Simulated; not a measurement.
# SbO6TmBa2, PBE: a self-consistent calculation at fixed positions

Program: an electronic-structure code (development build), plane waves with its own PAW datasets. The cell is a known structure type with other elements put in, at an estimated volume. It was generated, and needn't be a real material.

## Input

Lengths are in Å, energies in eV and positions fractional. Keys for the starting density, mixing and convergence are left out.

```yaml
crystal:
  lattice:
    - [0.0, 4.127547, 4.127547]
    - [4.127547, 0.0, 4.127547]
    - [4.127547, 4.127547, 0.0]
  atoms:
    - { symbol: Sb, position: [0.0, 0.0, 0.0] }
    - { symbol: O, position: [0.765, 0.235, 0.235] }
    - { symbol: O, position: [0.235, 0.765, 0.235] }
    - { symbol: O, position: [0.235, 0.765, 0.765] }
    - { symbol: O, position: [0.765, 0.235, 0.765] }
    - { symbol: O, position: [0.235, 0.235, 0.765] }
    - { symbol: O, position: [0.765, 0.765, 0.235] }
    - { symbol: Tm, position: [0.5, 0.5, 0.5] }
    - { symbol: Ba, position: [0.25, 0.25, 0.25] }
    - { symbol: Ba, position: [0.75, 0.75, 0.75] }
kpoints:
  mp_grid: { grid: [4, 4, 4], shift: [0.0, 0.0, 0.0] }
magnetization:
  spin_polarized: false
scf:
  occupations: { method: fermi_dirac }
  lower_state_search: "off"
hamiltonian:
  pseudopotentials: { kind: paw }
  xc: pbe
basis:
  ecutwfc: 420
```

## Result

- Free energy: -34709.2475 eV per cell, -3470.9247 eV per atom (its zero depends on the PAW datasets)
- Energy extrapolated to zero smearing: -34708.9985 eV per cell
- Valence electrons: 94
- k-points at the start of the run: 8
- Spin: not polarised

Electrons near each atom are the smooth valence density's integral over a sphere (radii in Å: Sb 1.40, O 0.95, Tm 1.40, Ba 1.40). The spheres may overlap, only waves up to 11 Å⁻¹ are summed, and the values aren't ionic charges.

| Atom | Electrons |
|---|---|
| Sb 1 | 14.41 |
| O 2 | 5.77 |
| O 3 | 5.77 |
| O 4 | 5.77 |
| O 5 | 5.77 |
| O 6 | 5.77 |
| O 7 | 5.77 |
| Tm 8 | 21.20 |
| Ba 9 | 7.39 |
| Ba 10 | 7.39 |

Long-wave Fourier components of the smooth valence density, as its integral over the cell times exp(-iG·r), in electrons:

| h k l | d, Å | Re | Im |
|---|---|---|---|
| 0 0 1 | 4.766 | -4.55 | 0.00 |
| 0 1 0 | 4.766 | -4.55 | 0.00 |
| 1 0 0 | 4.766 | -4.55 | 0.00 |
| 1 1 1 | 4.766 | -4.55 | 0.00 |
| 0 1 1 | 4.128 | 28.9 | 0.00 |
| 1 0 1 | 4.128 | 28.9 | 0.00 |
| 1 1 0 | 4.128 | 28.9 | 0.00 |
| 0 1 -1 | 2.919 | 21.8 | 0.00 |
| 1 0 -1 | 2.919 | 21.8 | 0.00 |
| 1 1 2 | 2.919 | 21.8 | 0.00 |
| 1 2 1 | 2.919 | 21.8 | 0.00 |
| 1 -1 0 | 2.919 | 21.8 | 0.00 |
| 2 1 1 | 2.919 | 21.8 | 0.00 |
| 0 1 2 | 2.489 | -7.17 | 0.00 |

This state isn't known to be the ground state.
